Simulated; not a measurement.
# SiK2F6, r2SCAN: a self-consistent calculation at fixed positions

Program: an electronic-structure code (development build), plane waves with its own PAW datasets. The cell matches entry 2101382 of the Crystallography Open Database, at 0.995 times its volume per atom.

## Input

Lengths are in Å, energies in eV and positions fractional. Keys for the starting density, mixing and convergence are left out.

```yaml
crystal:
  lattice:
    - [0.0, 4.01619683, 4.01619683]
    - [4.01619683, 0.0, 4.01619683]
    - [4.01619683, 4.01619683, 0.0]
  atoms:
    - { symbol: Si, position: [0.0, 0.0, 0.0] }
    - { symbol: K, position: [0.25, 0.25, 0.25] }
    - { symbol: K, position: [0.75, 0.75, 0.75] }
    - { symbol: F, position: [0.7905, 0.2095, 0.2095] }
    - { symbol: F, position: [0.2095, 0.7905, 0.2095] }
    - { symbol: F, position: [0.2095, 0.7905, 0.7905] }
    - { symbol: F, position: [0.7905, 0.2095, 0.7905] }
    - { symbol: F, position: [0.2095, 0.2095, 0.7905] }
    - { symbol: F, position: [0.7905, 0.7905, 0.2095] }
kpoints:
  mp_grid: { grid: [4, 4, 4], shift: [0.0, 0.0, 0.0] }
magnetization:
  spin_polarized: false
scf:
  occupations: { method: fermi_dirac, width: 0.0119 }
  lower_state_search: "off"
hamiltonian:
  pseudopotentials: { kind: paw }
  xc: r2scan
basis:
  ecutwfc: 500
```

## Result

- Free energy: -8595.9033 eV per cell, -955.1004 eV per atom (its zero depends on the PAW datasets)
- Energy extrapolated to zero smearing: -8595.9033 eV per cell
- Valence electrons: 64
- k-points at the start of the run: 8
- Spin: not polarised

Electrons near each atom are the smooth valence density's integral over a sphere (radii in Å: Si 1.40, K 1.40, F 0.96). The spheres may overlap, only waves up to 11 Å⁻¹ are summed, and the values aren't ionic charges.

| Atom | Electrons |
|---|---|
| Si 1 | 8.29 |
| K 2 | 7.82 |
| K 3 | 7.82 |
| F 4 | 6.84 |
| F 5 | 6.84 |
| F 6 | 6.84 |
| F 7 | 6.84 |
| F 8 | 6.84 |
| F 9 | 6.84 |

Long-wave Fourier components of the smooth valence density, as its integral over the cell times exp(-iG·r), in electrons:

| h k l | d, Å | Re | Im |
|---|---|---|---|
| 0 0 1 | 4.638 | 11.6 | 0.00 |
| 0 1 0 | 4.638 | 11.6 | 0.00 |
| 1 0 0 | 4.638 | 11.6 | 0.00 |
| 1 1 1 | 4.638 | 11.6 | 0.00 |
| 0 1 1 | 4.016 | 3.09 | 0.00 |
| 1 0 1 | 4.016 | 3.09 | 0.00 |
| 1 1 0 | 4.016 | 3.09 | 0.00 |
| 0 1 -1 | 2.840 | 2.31 | 0.00 |
| 1 0 -1 | 2.840 | 2.31 | 0.00 |
| 1 1 2 | 2.840 | 2.31 | 0.00 |
| 1 2 1 | 2.840 | 2.31 | 0.00 |
| 1 -1 0 | 2.840 | 2.31 | 0.00 |
| 2 1 1 | 2.840 | 2.31 | 0.00 |
| 1 1 -1 | 2.422 | -1.46 | 0.00 |

This state isn't known to be the ground state.
